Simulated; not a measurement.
# Ba2BiCeO6, PBE: a self-consistent calculation at fixed positions

Program: an electronic-structure code (development build), plane waves with its own PAW datasets. The cell is a known structure type with other elements put in, then strained and with its atoms displaced. It was generated, and needn't be a real material.

## Input

Lengths are in Å, energies in eV and positions fractional. Keys for the starting density, mixing and convergence are left out.

```yaml
crystal:
  lattice:
    - [0.030321, 4.18206, 4.344518]
    - [4.459507, -0.045489, 4.420328]
    - [4.339315, 4.137678, 0.074703]
  atoms:
    - { symbol: Ba, position: [0.263918, 0.245336, 0.241612] }
    - { symbol: Ba, position: [0.740608, 0.74782, 0.762113] }
    - { symbol: Bi, position: [0.991677, 0.993776, 0.013195] }
    - { symbol: Ce, position: [0.500075, 0.502939, 0.494737] }
    - { symbol: O, position: [0.761635, 0.239439, 0.25223] }
    - { symbol: O, position: [0.244073, 0.7662, 0.231672] }
    - { symbol: O, position: [0.250258, 0.770137, 0.761128] }
    - { symbol: O, position: [0.752301, 0.250224, 0.761995] }
    - { symbol: O, position: [0.2265, 0.243619, 0.759241] }
    - { symbol: O, position: [0.753464, 0.755943, 0.254713] }
kpoints:
  mp_grid: { grid: [4, 4, 4], shift: [0.5, 0.0, 0.5] }
magnetization:
  spin_polarized: true
  magnetic_field: -5.13
scf:
  occupations: { method: fermi_dirac, width: 0.0218 }
hamiltonian:
  pseudopotentials: { kind: paw }
  xc: pbe
basis:
  ecutwfc: 420
```

## Result

- Free energy: -34283.9111 eV per cell, -3428.3911 eV per atom (its zero depends on the PAW datasets)
- Energy extrapolated to zero smearing: -34283.9085 eV per cell
- Valence electrons: 83
- k-points at the start of the run: 32
- Spin: collinear
- Total spin moment of the cell: about -0.9 μB

Electrons near each atom are the smooth valence density's integral over a sphere (radii in Å: Ba 1.40, Bi 1.40, Ce 1.40, O 0.95). The spheres may overlap, only waves up to 11 Å⁻¹ are summed, and the values aren't ionic charges. The spin moments are the program's own, from other spheres that don't overlap.

| Atom | Electrons | Spin moment, μB |
|---|---|---|
| Ba 1 | 7.34 | 0.00 |
| Ba 2 | 7.34 | 0.00 |
| Bi 3 | 13.46 | -0.06 |
| Ce 4 | 9.71 | -0.42 |
| O 5 | 5.69 | -0.04 |
| O 6 | 5.77 | -0.04 |
| O 7 | 5.68 | -0.04 |
| O 8 | 5.72 | -0.04 |
| O 9 | 5.67 | -0.03 |
| O 10 | 5.71 | -0.04 |

Long-wave Fourier components of the smooth valence density, as its integral over the cell times exp(-iG·r), in electrons:

| h k l | d, Å | Re | Im |
|---|---|---|---|
| 0 1 0 | 5.057 | 5.33 | 0.50 |
| 1 1 1 | 4.986 | 6.17 | -0.12 |
| 1 0 0 | 4.945 | 3.83 | 0.63 |
| 0 0 1 | 4.876 | 5.46 | -1.14 |
| 0 1 1 | 4.382 | 17.3 | -0.50 |
| 1 1 0 | 4.343 | 17.2 | -1.11 |
| 1 0 1 | 4.182 | 17.1 | -0.76 |
| 1 2 1 | 3.139 | 11.5 | 0.91 |
| 1 -1 0 | 3.057 | 10.6 | 0.01 |
| 1 0 -1 | 3.033 | 10.3 | -0.19 |
| 2 1 1 | 3.013 | 10.4 | -1.58 |
| 0 1 -1 | 3.012 | 10.3 | 1.29 |
| 1 1 2 | 2.994 | 10.3 | 0.70 |
| 0 2 1 | 2.670 | 1.48 | 0.14 |

This state isn't known to be the ground state. An open f shell has many self-consistent states, and a run often ends in a higher one.
